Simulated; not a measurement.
# Yb2N4H8, r2SCAN: a self-consistent calculation at fixed positions

Program: an electronic-structure code (development build), plane waves with its own PAW datasets. The cell is strained, with displaced atoms. It was generated, and needn't be a real material.

## Input

Lengths are in Å, energies in eV and positions fractional. Keys for the starting density, mixing and convergence are left out.

```yaml
crystal:
  lattice:
    - [0.009747, 5.096986, -0.006573]
    - [5.108027, 0.009747, 0.001674]
    - [2.557209, 2.559952, -5.105843]
  atoms:
    - { symbol: Yb, position: [0.003227, 0.996048, 0.995308] }
    - { symbol: Yb, position: [0.74579, 0.247823, 0.494372] }
    - { symbol: "N", position: [0.256421, 0.242278, 0.504592] }
    - { symbol: "N", position: [0.010114, 0.497023, 0.007249] }
    - { symbol: "N", position: [0.507927, 0.002054, 0.995791] }
    - { symbol: "N", position: [0.743585, 0.740712, 0.502529] }
    - { symbol: H, position: [0.305722, 0.46774, 0.382735] }
    - { symbol: H, position: [0.214605, 0.562693, 0.885664] }
    - { symbol: H, position: [0.305364, 0.160046, 0.383065] }
    - { symbol: H, position: [0.913947, 0.561624, 0.879612] }
    - { symbol: H, position: [0.444654, 0.104444, 0.112201] }
    - { symbol: H, position: [0.534484, 0.683551, 0.614988] }
    - { symbol: H, position: [0.436494, 0.776118, 0.118964] }
    - { symbol: H, position: [0.84822, 0.69454, 0.611272] }
kpoints:
  mp_grid: { grid: [4, 4, 4], shift: [0.0, 0.5, 0.0] }
magnetization:
  spin_polarized: false
scf:
  occupations: { method: gaussian, width: 0.2225 }
  lower_state_search: standard
hamiltonian:
  pseudopotentials: { kind: paw }
  xc: r2scan
basis:
  ecutwfc: 500
```

## Result

- Free energy: -29286.9164 eV per cell, -2091.9226 eV per atom (its zero depends on the PAW datasets)
- Energy extrapolated to zero smearing: -29286.8744 eV per cell
- Valence electrons: 76
- k-points at the start of the run: 32
- Spin: not polarised

Electrons near each atom are the smooth valence density's integral over a sphere (radii in Å: Yb 1.40, N 1.02, H 0.66). The spheres may overlap, only waves up to 11 Å⁻¹ are summed, and the values aren't ionic charges.

| Atom | Electrons |
|---|---|
| Yb 1 | 22.09 |
| Yb 2 | 22.10 |
| N 3 | 5.33 |
| N 4 | 5.33 |
| N 5 | 5.26 |
| N 6 | 5.38 |
| H 7 | 0.93 |
| H 8 | 1.10 |
| H 9 | 1.09 |
| H 10 | 0.93 |
| H 11 | 0.98 |
| H 12 | 1.08 |
| H 13 | 0.92 |
| H 14 | 1.04 |

Long-wave Fourier components of the smooth valence density, as its integral over the cell times exp(-iG·r), in electrons:

| h k l | d, Å | Re | Im |
|---|---|---|---|
| 0 0 1 | 5.103 | -0.03 | -0.03 |
| 0 1 0 | 4.569 | 18.7 | -18.2 |
| 0 1 1 | 4.567 | 17.7 | 19.8 |
| 1 0 1 | 4.565 | 20.2 | -18.8 |
| 1 0 0 | 4.555 | 17.7 | 18.0 |
| 1 1 1 | 3.615 | 0.10 | 0.06 |
| 1 -1 0 | 3.601 | 0.04 | -0.96 |
| 1 1 2 | 2.952 | 16.7 | 3.25 |
| 1 1 0 | 2.948 | 16.9 | 0.86 |
| 1 -1 1 | 2.946 | 16.9 | 1.50 |
| 1 -1 -1 | 2.939 | 16.7 | -0.98 |
| 1 0 2 | 2.833 | 15.4 | 17.3 |
| 0 1 -1 | 2.833 | 17.6 | 16.8 |
| 0 1 2 | 2.831 | 18.4 | -15.4 |

This state isn't known to be the ground state.
